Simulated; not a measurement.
# COH4, LDA: a self-consistent calculation at fixed positions

Program: an electronic-structure code (development build), plane waves with its own PAW datasets. The system is an isolated atom, molecule or cluster in a periodic box.

## Input

Lengths are in Å, energies in eV and positions fractional. Keys for the starting density, mixing and convergence are left out.

```yaml
crystal:
  lattice:
    - [11.701697, 0.0, 0.0]
    - [0.0, 11.096728, 0.0]
    - [0.0, 0.0, 11.888368]
  atoms:
    - { symbol: C, position: [0.489889243, 0.510880945, 0.457986692], spin: 0.5 }
    - { symbol: O, position: [0.447699602, 0.493489222, 0.568359693], spin: 0.5 }
    - { symbol: H, position: [0.436011209, 0.569781149, 0.409726123] }
    - { symbol: H, position: [0.578276431, 0.538181749, 0.455886148] }
    - { symbol: H, position: [0.486321967, 0.426848763, 0.408158272] }
    - { symbol: H, position: [0.421723569, 0.573151237, 0.591841728] }
kpoints:
  mp_grid: { grid: [1, 1, 1], shift: [0.0, 0.0, 0.0] }
magnetization:
  spin_polarized: true
scf:
  occupations: { method: fermi_dirac }
hamiltonian:
  pseudopotentials: { kind: paw }
  xc: lda
basis:
  ecutwfc: 420
total_charge: -1
```

## Result

- Free energy: -861.4421 eV per cell, -143.5737 eV per atom (its zero depends on the PAW datasets)
- Energy extrapolated to zero smearing: -861.3724 eV per cell
- Valence electrons: 15
- k-points at the start of the run: 1
- Spin: collinear, with every site's spin moment under 0.01 μB

Electrons near each atom are the smooth valence density's integral over a sphere (radii in Å: C 1.06, O 0.95, H 0.66). The spheres may overlap, only waves up to 11 Å⁻¹ are summed, and the values aren't ionic charges.

| Atom | Electrons |
|---|---|
| C 1 | 4.79 |
| O 2 | 5.94 |
| H 3 | 0.89 |
| H 4 | 0.89 |
| H 5 | 0.85 |
| H 6 | 1.03 |

Long-wave Fourier components of the smooth valence density, as its integral over the cell times exp(-iG·r), in electrons:

| h k l | d, Å | Re | Im |
|---|---|---|---|
| 0 0 1 | 11.888 | -12.5 | 0.72 |
| 1 0 0 | 11.702 | -13.0 | -2.66 |
| 0 1 0 | 11.097 | -13.3 | 0.66 |
| 1 0 1 | 8.340 | 12.4 | 1.63 |
| 1 0 -1 | 8.340 | 10.7 | 2.89 |
| 0 1 1 | 8.112 | 11.9 | -1.31 |
| 0 1 -1 | 8.112 | 11.8 | 0.29 |
| 1 1 0 | 8.052 | 12.4 | 2.01 |
| 1 -1 0 | 8.052 | 12.2 | 2.93 |
| 1 1 1 | 6.667 | -11.9 | -1.04 |
| 1 1 -1 | 6.667 | -10.2 | -2.42 |
| 1 -1 1 | 6.667 | -11.6 | -1.85 |
| 1 -1 -1 | 6.667 | -10.1 | -3.22 |
| 0 0 2 | 5.944 | 8.45 | -1.26 |

This state isn't known to be the ground state.
